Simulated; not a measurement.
# Fe2O2Cl2, PBE +U: a self-consistent calculation at fixed positions

Program: an electronic-structure code (development build), plane waves with its own PAW datasets. The cell is a known structure type with other elements put in, then strained and with its atoms displaced. It was generated, and needn't be a real material.

## Input

Lengths are in Å, energies in eV and positions fractional. Keys for the starting density, mixing and convergence are left out.

```yaml
crystal:
  lattice:
    - [3.565965, -0.007623, -0.003539]
    - [-0.007623, 3.561371, 0.009629]
    - [-0.005973, 0.016254, 5.987931]
  atoms:
    - { symbol: Fe, position: [0.99399, 0.501671, 0.174874], spin: 4.0 }
    - { symbol: Fe, position: [0.506246, 0.997402, 0.813834], spin: -4.0 }
    - { symbol: O, position: [0.002899, 0.997482, 0.001437] }
    - { symbol: O, position: [0.500436, 0.509052, 0.994874] }
    - { symbol: Cl, position: [0.980558, 0.490959, 0.645484] }
    - { symbol: Cl, position: [0.50788, 0.99509, 0.351689] }
kpoints:
  mp_grid: { grid: [5, 5, 3], shift: [0.0, 0.5, 0.0] }
magnetization:
  spin_polarized: true
scf:
  occupations: { method: fermi_dirac }
hamiltonian:
  pseudopotentials: { kind: paw }
  xc: pbe
  hubbard: { projectors: atomic, sites: [{ species: Fe, l: d, u_eff: 6.85 }] }
basis:
  ecutwfc: 420
```

## Result

- Free energy: -12247.1406 eV per cell, -2041.1901 eV per atom (its zero depends on the PAW datasets)
- Energy extrapolated to zero smearing: -12247.1337 eV per cell
- Valence electrons: 58
- k-points at the start of the run: 38
- Spin: collinear
- Total spin moment of the cell: about 0.0 μB

Electrons near each atom are the smooth valence density's integral over a sphere (radii in Å: Fe 1.40, O 0.95, Cl 1.28). The spheres may overlap, only waves up to 11 Å⁻¹ are summed, and the values aren't ionic charges. The spin moments are the program's own, from other spheres that don't overlap.

| Atom | Electrons | Spin moment, μB |
|---|---|---|
| Fe 1 | 15.20 | 3.78 |
| Fe 2 | 15.16 | -3.76 |
| O 3 | 5.66 | -0.01 |
| O 4 | 5.66 | -0.01 |
| Cl 5 | 6.31 | -0.02 |
| Cl 6 | 6.30 | 0.02 |

Long-wave Fourier components of the smooth valence density, as its integral over the cell times exp(-iG·r), in electrons:

| h k l | d, Å | Re | Im |
|---|---|---|---|
| 0 0 1 | 5.988 | 16.2 | 0.50 |
| 1 0 0 | 3.566 | -0.04 | 1.61 |
| 0 1 0 | 3.561 | 0.02 | 0.57 |
| 0 1 1 | 3.068 | -0.47 | 14.9 |
| 1 0 -1 | 3.067 | 0.93 | 14.7 |
| 1 0 1 | 3.061 | 0.44 | -14.9 |
| 0 1 -1 | 3.054 | -0.85 | -13.9 |
| 0 0 2 | 2.994 | -7.23 | -0.84 |
| 1 -1 0 | 2.525 | -17.4 | 0.19 |
| 1 1 0 | 2.514 | -17.3 | -0.69 |
| 1 -1 -1 | 2.331 | 2.54 | 0.24 |
| 1 -1 1 | 2.322 | 1.24 | -0.13 |
| 1 1 1 | 2.320 | 1.75 | -0.20 |
| 1 1 -1 | 2.316 | 1.93 | 0.11 |

This state isn't known to be the ground state.
